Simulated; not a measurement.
# Cu2Rh4Se8, r2SCAN: a self-consistent calculation at fixed positions

Program: an electronic-structure code (development build), plane waves with its own PAW datasets. The cell is a known structure type with other elements put in, then strained and with its atoms displaced. It was generated, and needn't be a real material.

## Input

Lengths are in Å, energies in eV and positions fractional. Keys for the starting density, mixing and convergence are left out.

```yaml
crystal:
  lattice:
    - [-0.021811, 5.287936, 5.247311]
    - [5.218652, -0.007258, 5.232759]
    - [5.217128, 5.27186, -0.005735]
  atoms:
    - { symbol: Cu, position: [0.010584, 0.024147, 0.009631] }
    - { symbol: Cu, position: [0.278963, 0.244279, 0.239593] }
    - { symbol: Rh, position: [0.646166, 0.626928, 0.63357] }
    - { symbol: Rh, position: [0.133462, 0.645478, 0.596406] }
    - { symbol: Rh, position: [0.635373, 0.627285, 0.113148] }
    - { symbol: Rh, position: [0.615257, 0.13083, 0.6363] }
    - { symbol: Se, position: [0.389678, 0.398332, 0.370295] }
    - { symbol: Se, position: [0.400067, 0.843466, 0.906426] }
    - { symbol: Se, position: [0.417551, 0.402579, 0.807025] }
    - { symbol: Se, position: [0.880974, 0.415957, 0.867748] }
    - { symbol: Se, position: [0.855995, 0.41079, 0.366152] }
    - { symbol: Se, position: [0.869483, 0.867177, 0.865815] }
    - { symbol: Se, position: [0.384773, 0.856125, 0.398635] }
    - { symbol: Se, position: [0.841162, 0.894326, 0.402712] }
kpoints:
  mp_grid: { grid: [3, 3, 3], shift: [0.0, 0.5, 0.0] }
magnetization:
  spin_polarized: false
scf:
  occupations: { method: fermi_dirac }
  lower_state_search: "off"
hamiltonian:
  pseudopotentials: { kind: paw }
  xc: r2scan
basis:
  ecutwfc: 500
```

## Result

- Free energy: -82754.0429 eV per cell, -5911.0031 eV per atom (its zero depends on the PAW datasets)
- Energy extrapolated to zero smearing: -82753.9177 eV per cell
- Valence electrons: 234
- k-points at the start of the run: 14
- Spin: not polarised

Electrons near each atom are the smooth valence density's integral over a sphere (radii in Å: Cu 1.40, Rh 1.40, Se 1.40). The spheres may overlap, only waves up to 11 Å⁻¹ are summed, and the values aren't ionic charges.

| Atom | Electrons |
|---|---|
| Cu 1 | 18.48 |
| Cu 2 | 18.43 |
| Rh 3 | 16.38 |
| Rh 4 | 16.30 |
| Rh 5 | 16.50 |
| Rh 6 | 16.29 |
| Se 7 | 15.12 |
| Se 8 | 15.14 |
| Se 9 | 15.20 |
| Se 10 | 15.19 |
| Se 11 | 15.01 |
| Se 12 | 15.03 |
| Se 13 | 15.08 |
| Se 14 | 15.15 |

Long-wave Fourier components of the smooth valence density, as the integral over the cell of the density times exp(-iG·r), in electrons:

| h k l | d, Å | Re | Im |
|---|---|---|---|
| 1 0 0 | 6.084 | -14.7 | 12.9 |
| 0 1 0 | 6.062 | -11.8 | 13.1 |
| 0 0 1 | 6.059 | -8.61 | 7.38 |
| 1 1 1 | 6.051 | -8.97 | -16.5 |
| 1 0 1 | 5.284 | -2.13 | 0.83 |
| 1 1 0 | 5.243 | 1.43 | -2.33 |
| 0 1 1 | 5.229 | -1.24 | -4.40 |
| 1 -1 0 | 3.725 | 32.3 | -3.38 |
| 2 1 1 | 3.725 | 30.9 | -8.10 |
| 0 1 -1 | 3.719 | 32.5 | 1.29 |
| 1 0 -1 | 3.709 | 34.9 | 1.55 |
| 1 1 2 | 3.708 | 31.3 | -14.1 |
| 1 2 1 | 3.695 | 31.8 | -5.54 |
| 2 0 1 | 3.187 | 40.6 | 30.5 |

This state isn't known to be the ground state.
